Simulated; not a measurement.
# Cr2F6, PBE: a self-consistent calculation at fixed positions

Program: an electronic-structure code (development build), plane waves with its own PAW datasets. The cell is disordered. It was generated, and needn't be a real material.

## Input

Lengths are in Å, energies in eV and positions fractional. Keys for the starting density, mixing and convergence are left out.

```yaml
crystal:
  lattice:
    - [4.626225, -1.084162, 0.613807]
    - [-0.053011, 4.038982, -0.615504]
    - [-0.138544, -0.175939, 4.60391]
  atoms:
    - { symbol: Cr, position: [0.154516, 0.449161, 0.953417] }
    - { symbol: Cr, position: [0.587567, 0.037777, 0.774507] }
    - { symbol: F, position: [0.419172, 0.234841, 0.360631] }
    - { symbol: F, position: [0.034532, 0.860346, 0.707908] }
    - { symbol: F, position: [0.892263, 0.86315, 0.361502] }
    - { symbol: F, position: [0.148829, 0.51256, 0.462848] }
    - { symbol: F, position: [0.798689, 0.252589, 0.324725] }
    - { symbol: F, position: [0.514333, 0.67667, 0.305902] }
kpoints:
  mp_grid: { grid: [4, 5, 4], shift: [0.5, 0.0, 0.5] }
magnetization:
  spin_polarized: false
scf:
  occupations: { method: fermi_dirac }
  lower_state_search: "off"
hamiltonian:
  pseudopotentials: { kind: paw }
  xc: pbe
basis:
  ecutwfc: 420
```

## Result

- Free energy: -11583.0391 eV per cell, -1447.8799 eV per atom (its zero depends on the PAW datasets)
- Energy extrapolated to zero smearing: -11582.7988 eV per cell
- Valence electrons: 70
- k-points at the start of the run: 40
- Spin: not polarised

Electrons near each atom are the smooth valence density's integral over a sphere (radii in Å: Cr 1.40, F 0.96). The spheres may overlap, only waves up to 11 Å⁻¹ are summed, and the values aren't ionic charges.

| Atom | Electrons |
|---|---|
| Cr 1 | 12.66 |
| Cr 2 | 12.59 |
| F 3 | 6.60 |
| F 4 | 6.62 |
| F 5 | 6.61 |
| F 6 | 6.64 |
| F 7 | 6.61 |
| F 8 | 6.62 |

Long-wave Fourier components of the smooth valence density, as its integral over the cell times exp(-iG·r), in electrons:

| h k l | d, Å | Re | Im |
|---|---|---|---|
| 1 0 0 | 4.623 | 1.60 | -2.44 |
| 0 0 1 | 4.518 | -8.14 | -2.01 |
| 0 1 0 | 3.895 | -0.17 | -2.78 |
| 1 -1 0 | 3.411 | -7.85 | 12.0 |
| 1 0 1 | 3.338 | 4.10 | -3.31 |
| 0 1 -1 | 3.228 | -2.53 | -13.7 |
| 1 0 -1 | 3.135 | -2.50 | -7.21 |
| 1 -1 1 | 3.016 | -3.21 | -2.20 |
| 0 1 1 | 2.733 | -6.22 | 6.67 |
| 1 1 0 | 2.678 | -7.53 | 21.3 |
| 1 -1 -1 | 2.501 | -5.08 | 15.7 |
| 1 1 -1 | 2.387 | 1.38 | 4.25 |
| 2 0 0 | 2.311 | 7.62 | -9.81 |
| 0 0 2 | 2.259 | -8.40 | 21.6 |

This state isn't known to be the ground state.
